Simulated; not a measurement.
# CrKP2S6, PBEsol +U: a self-consistent calculation at fixed positions

Program: an electronic-structure code (development build), plane waves with its own PAW datasets. The cell is a crystal's, with a point defect. It was generated, and needn't be a real material.

## Input

Lengths are in Å, energies in eV and positions fractional. Keys for the starting density, mixing and convergence are left out.

```yaml
crystal:
  lattice:
    - [4.236102, 4.771382, -0.01877]
    - [4.172692, -4.715052, -0.017747]
    - [0.891341, 0.006458, -6.227394]
  atoms:
    - { symbol: Cr, position: [0.479135, 0.501597, 0.993965], spin: 3.0 }
    - { symbol: K, position: [0.091529, 0.919468, 0.500993], spin: 0.0 }
    - { symbol: P, position: [0.036382, 0.362232, 0.914346], spin: 0.0 }
    - { symbol: P, position: [0.648714, 0.967588, 0.084195], spin: 0.0 }
    - { symbol: S, position: [0.796927, 0.468793, 0.77101], spin: 0.0 }
    - { symbol: S, position: [0.5203, 0.188, 0.229571], spin: 0.0 }
    - { symbol: S, position: [0.159681, 0.490473, 0.22008], spin: 0.0 }
    - { symbol: S, position: [0.309249, 0.391294, 0.698653], spin: 0.0 }
    - { symbol: S, position: [0.638636, 0.661834, 0.304186], spin: 0.0 }
    - { symbol: S, position: [0.972378, 0.041028, 0.008342], spin: 0.0 }
kpoints:
  mp_grid: { grid: [3, 3, 3], shift: [0.0, 0.5, 0.5] }
magnetization:
  spin_polarized: true
scf:
  occupations: { method: fermi_dirac }
  lower_state_search: "off"
hamiltonian:
  pseudopotentials: { kind: paw }
  xc: pbesol
  hubbard:
    projectors: all-electron-ortho-atomic
    sites: [{ species: Cr, l: d, u_eff: 3.84 }]
total_charge: -1
basis:
  ecutwfc: 420
```

## Result

- Free energy: -11651.0982 eV per cell, -1165.1098 eV per atom (its zero depends on the PAW datasets)
- Energy extrapolated to zero smearing: -11651.0911 eV per cell
- Valence electrons: 70
- k-points at the start of the run: 14
- Spin: collinear
- Total spin moment of the cell: about 4.0 μB

Electrons near each atom are the smooth valence density's integral over a sphere (radii in Å: Cr 1.40, K 1.40, P 1.39, S 1.32). The spheres may overlap, only waves up to 11 Å⁻¹ are summed, and the values aren't ionic charges. The spin moments are the program's own, from other spheres that don't overlap.

| Atom | Electrons | Spin moment, μB |
|---|---|---|
| Cr 1 | 13.40 | 3.31 |
| K 2 | 7.81 | 0.00 |
| P 3 | 5.42 | 0.01 |
| P 4 | 5.20 | 0.01 |
| S 5 | 5.53 | -0.01 |
| S 6 | 5.63 | 0.01 |
| S 7 | 5.28 | -0.04 |
| S 8 | 5.46 | -0.02 |
| S 9 | 5.30 | -0.02 |
| S 10 | 5.70 | 0.01 |

Eigenvalues of the Hubbard occupation matrices (spin up; spin down):

- Cr 1 3d: 0.45 0.95 0.97 0.98 0.99; 0.04 0.05 0.05 0.12 0.23

Long-wave Fourier components of the smooth valence density, as its integral over the cell times exp(-iG·r), in electrons:

| h k l | d, Å | Re | Im |
|---|---|---|---|
| 1 0 0 | 6.296 | -5.75 | -2.22 |
| 0 0 1 | 6.223 | 15.6 | -4.77 |
| 0 1 0 | 6.214 | -14.3 | -4.37 |
| 1 -1 0 | 4.743 | 17.4 | 2.12 |
| 1 0 1 | 4.693 | -9.01 | 10.8 |
| 0 1 1 | 4.658 | -7.53 | -12.5 |
| 1 0 -1 | 4.200 | -11.8 | -1.49 |
| 0 1 -1 | 4.176 | -15.1 | -0.97 |
| 1 1 0 | 4.159 | 10.4 | 3.88 |
| 1 -1 1 | 3.772 | 8.05 | 12.7 |
| 1 -1 -1 | 3.772 | 4.27 | 9.49 |
| 1 1 1 | 3.718 | 9.69 | 4.98 |
| 1 1 -1 | 3.246 | 1.07 | -0.34 |
| 2 0 0 | 3.148 | 11.9 | -6.47 |

This state isn't known to be the ground state.
